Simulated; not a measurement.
# Pt4Bi8, r2SCAN: a self-consistent calculation at fixed positions

Program: an electronic-structure code (development build), plane waves with its own PAW datasets. The cell is a slab in vacuum. It was generated, and needn't be a real material.

## Input

Lengths are in Å, energies in eV and positions fractional. Keys for the starting density, mixing and convergence are left out.

```yaml
crystal:
  lattice:
    - [6.766513, 0.0, 0.0]
    - [-0.019045, -6.760432, 0.0]
    - [0.0, 0.0, 18.711919]
  atoms:
    - { symbol: Pt, position: [0.976366, 0.988166, 0.100643] }
    - { symbol: Pt, position: [0.491577, 0.939937, 0.275813] }
    - { symbol: Pt, position: [0.015817, 0.451713, 0.269236] }
    - { symbol: Pt, position: [0.504031, 0.523439, 0.088473] }
    - { symbol: Bi, position: [0.362659, 0.361043, 0.234141] }
    - { symbol: Bi, position: [0.866217, 0.61481, 0.134619] }
    - { symbol: Bi, position: [0.647393, 0.118117, 0.042721] }
    - { symbol: Bi, position: [0.117534, 0.881766, 0.323109] }
    - { symbol: Bi, position: [0.613786, 0.623994, 0.313672] }
    - { symbol: Bi, position: [0.101576, 0.368794, 0.046243] }
    - { symbol: Bi, position: [0.366899, 0.871174, 0.140459] }
    - { symbol: Bi, position: [0.879804, 0.126606, 0.223364] }
kpoints:
  mp_grid: { grid: [3, 3, 1], shift: [0.0, 0.0, 0.0] }
magnetization:
  spin_polarized: false
scf:
  occupations: { method: fermi_dirac, width: 0.0616 }
  lower_state_search: "off"
hamiltonian:
  pseudopotentials: { kind: paw }
  xc: r2scan
basis:
  ecutwfc: 500
```

## Result

- Free energy: -149432.0640 eV per cell, -12452.6720 eV per atom (its zero depends on the PAW datasets)
- Energy extrapolated to zero smearing: -149432.0124 eV per cell
- Valence electrons: 192
- k-points at the start of the run: 5
- Spin: not polarised

Electrons near each atom are the smooth valence density's integral over a sphere (radii in Å: Pt 1.40, Bi 1.40). The spheres may overlap, only waves up to 11 Å⁻¹ are summed, and the values aren't ionic charges.

| Atom | Electrons |
|---|---|
| Pt 1 | 17.12 |
| Pt 2 | 17.13 |
| Pt 3 | 17.08 |
| Pt 4 | 16.91 |
| Bi 5 | 12.89 |
| Bi 6 | 12.91 |
| Bi 7 | 12.81 |
| Bi 8 | 12.80 |
| Bi 9 | 12.99 |
| Bi 10 | 12.81 |
| Bi 11 | 12.84 |
| Bi 12 | 12.97 |

Long-wave Fourier components of the smooth valence density, as its integral over the cell times exp(-iG·r), in electrons:

| h k l | d, Å | Re | Im |
|---|---|---|---|
| 0 0 1 | 18.712 | 63.4 | -141 |
| 0 0 2 | 9.356 | -45.6 | -50.4 |
| 1 0 0 | 6.766 | 3.14 | 1.82 |
| 0 1 0 | 6.760 | 0.71 | 3.08 |
| 1 0 1 | 6.363 | 1.20 | 4.38 |
| 1 0 -1 | 6.363 | 4.20 | 8.59 |
| 0 1 1 | 6.358 | 7.61 | -13.9 |
| 0 1 -1 | 6.358 | -9.86 | -12.0 |
| 0 0 3 | 6.237 | 16.2 | -3.79 |
| 1 0 2 | 5.483 | 6.19 | 2.30 |
| 1 0 -2 | 5.483 | -5.78 | 11.0 |
| 0 1 2 | 5.480 | -8.32 | -9.78 |
| 0 1 -2 | 5.480 | 6.43 | -10.8 |
| 1 -1 0 | 4.789 | 1.92 | 15.6 |

This state isn't known to be the ground state.
